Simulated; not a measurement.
# S4Nb2La2, LDA +U: a self-consistent calculation at fixed positions

Program: an electronic-structure code (development build), plane waves with its own PAW datasets. The cell is a known structure type with other elements put in, then strained and with its atoms displaced. It was generated, and needn't be a real material.

## Input

Lengths are in Å, energies in eV and positions fractional. Keys for the starting density, mixing and convergence are left out.

```yaml
crystal:
  lattice:
    - [1.721922, 2.964083, -0.007917]
    - [-1.701724, 2.952421, -0.001136]
    - [-0.029251, -0.022547, 14.737196]
  atoms:
    - { symbol: S, position: [0.334423, 0.309695, 0.14066] }
    - { symbol: S, position: [0.670645, 0.650873, 0.638394] }
    - { symbol: S, position: [0.31451, 0.357533, 0.356435] }
    - { symbol: S, position: [0.663332, 0.667394, 0.854161] }
    - { symbol: Nb, position: [0.012544, 0.988677, 0.252372] }
    - { symbol: Nb, position: [0.993709, 0.007463, 0.746159] }
    - { symbol: La, position: [0.002781, 0.982132, 0.99938] }
    - { symbol: La, position: [0.01289, 0.994396, 0.502423] }
kpoints:
  mp_grid: { grid: [6, 6, 2], shift: [0.0, 0.0, 0.0] }
magnetization:
  spin_polarized: false
scf:
  occupations: { method: fermi_dirac }
hamiltonian:
  pseudopotentials: { kind: paw }
  xc: lda
  hubbard:
    projectors: all-electron-ortho-atomic
    sites: [{ species: Nb, l: d, u_eff: 2.38 }]
    double_counting: amf
basis:
  ecutwfc: 420
```

## Result

- Free energy: -24527.5613 eV per cell, -3065.9452 eV per atom (its zero depends on the PAW datasets)
- Energy extrapolated to zero smearing: -24527.5029 eV per cell
- Valence electrons: 72
- k-points at the start of the run: 40
- Spin: not polarised

Electrons near each atom are the smooth valence density's integral over a sphere (radii in Å: S 1.32, Nb 1.40, La 1.40). The spheres may overlap, only waves up to 11 Å⁻¹ are summed, and the values aren't ionic charges.

| Atom | Electrons |
|---|---|
| S 1 | 5.53 |
| S 2 | 5.61 |
| S 3 | 5.59 |
| S 4 | 5.55 |
| Nb 5 | 11.41 |
| Nb 6 | 11.41 |
| La 7 | 8.48 |
| La 8 | 8.51 |

Eigenvalues of the Hubbard occupation matrices (for one spin):

- Nb 5 4d: 0.33 0.35 0.45 0.47 0.54
- Nb 6 4d: 0.33 0.34 0.45 0.47 0.54

Long-wave Fourier components of the smooth valence density, as its integral over the cell times exp(-iG·r), in electrons:

| h k l | d, Å | Re | Im |
|---|---|---|---|
| 0 0 1 | 14.737 | -0.62 | 0.20 |
| 0 0 2 | 7.369 | -9.13 | -0.57 |
| 0 0 3 | 4.912 | 0.99 | 0.43 |
| 0 0 4 | 3.684 | 14.8 | -0.82 |
| 1 0 0 | 2.972 | 16.3 | -0.78 |
| 1 1 0 | 2.958 | 15.9 | -0.19 |
| 0 1 0 | 2.954 | 15.7 | 0.66 |
| 0 0 5 | 2.947 | -0.95 | 0.39 |
| 1 0 -1 | 2.916 | 7.07 | 0.30 |
| 1 0 1 | 2.911 | -7.98 | 0.07 |
| 1 1 -1 | 2.902 | -7.14 | 0.13 |
| 1 1 1 | 2.899 | 5.97 | 0.93 |
| 0 1 1 | 2.898 | -5.37 | -0.04 |
| 0 1 -1 | 2.896 | 5.96 | 0.11 |

This state isn't known to be the ground state.
